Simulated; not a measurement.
# Cl2H2Ca2, PBEsol: a self-consistent calculation at fixed positions

Program: an electronic-structure code (development build), plane waves with its own PAW datasets. The cell is strained, with displaced atoms. It was generated, and needn't be a real material.

## Input

Lengths are in Å, energies in eV and positions fractional. Keys for the starting density, mixing and convergence are left out.

```yaml
crystal:
  lattice:
    - [3.883941, 0.029116, 0.038458]
    - [0.029116, 3.860529, 0.065596]
    - [0.068402, 0.11667, 6.745054]
  atoms:
    - { symbol: Cl, position: [0.244551, 0.285118, 0.663672] }
    - { symbol: Cl, position: [0.718618, 0.751792, 0.338931] }
    - { symbol: H, position: [0.775639, 0.250246, 0.999233] }
    - { symbol: H, position: [0.237834, 0.73359, 0.003646] }
    - { symbol: Ca, position: [0.250343, 0.195717, 0.183884] }
    - { symbol: Ca, position: [0.754136, 0.742201, 0.809572] }
kpoints:
  mp_grid: { grid: [5, 5, 3], shift: [0.0, 0.0, 0.5] }
magnetization:
  spin_polarized: false
scf:
  occupations: { method: fermi_dirac }
  lower_state_search: "off"
hamiltonian:
  pseudopotentials: { kind: paw }
  xc: pbesol
basis:
  ecutwfc: 420
```

## Result

- Free energy: -5749.4790 eV per cell, -958.2465 eV per atom (its zero depends on the PAW datasets)
- Energy extrapolated to zero smearing: -5749.4790 eV per cell
- Valence electrons: 36
- k-points at the start of the run: 38
- Spin: not polarised

Electrons near each atom are the smooth valence density's integral over a sphere (radii in Å: Cl 1.28, H 0.66, Ca 1.40). The spheres may overlap, only waves up to 11 Å⁻¹ are summed, and the values aren't ionic charges.

| Atom | Electrons |
|---|---|
| Cl 1 | 6.23 |
| Cl 2 | 6.23 |
| H 3 | 0.66 |
| H 4 | 0.66 |
| Ca 5 | 8.45 |
| Ca 6 | 8.43 |

Long-wave Fourier components of the smooth valence density, as its integral over the cell times exp(-iG·r), in electrons:

| h k l | d, Å | Re | Im |
|---|---|---|---|
| 0 0 1 | 6.741 | 2.18 | 0.16 |
| 1 0 0 | 3.883 | -0.39 | -0.10 |
| 0 1 0 | 3.858 | 0.86 | 0.49 |
| 0 1 1 | 3.399 | -2.96 | -3.23 |
| 1 0 1 | 3.394 | -3.78 | 0.73 |
| 0 0 2 | 3.371 | -10.6 | -0.33 |
| 1 0 -1 | 3.337 | 5.01 | -1.23 |
| 0 1 -1 | 3.301 | 5.09 | 2.74 |
| 1 1 0 | 2.757 | -14.7 | -1.84 |
| 1 -1 0 | 2.717 | 14.3 | -0.59 |
| 1 1 1 | 2.587 | -1.70 | -1.05 |
| 0 1 2 | 2.582 | -12.3 | -1.22 |
| 1 0 2 | 2.571 | -11.5 | -0.67 |
| 1 -1 -1 | 2.529 | 0.80 | -1.62 |

This state isn't known to be the ground state.
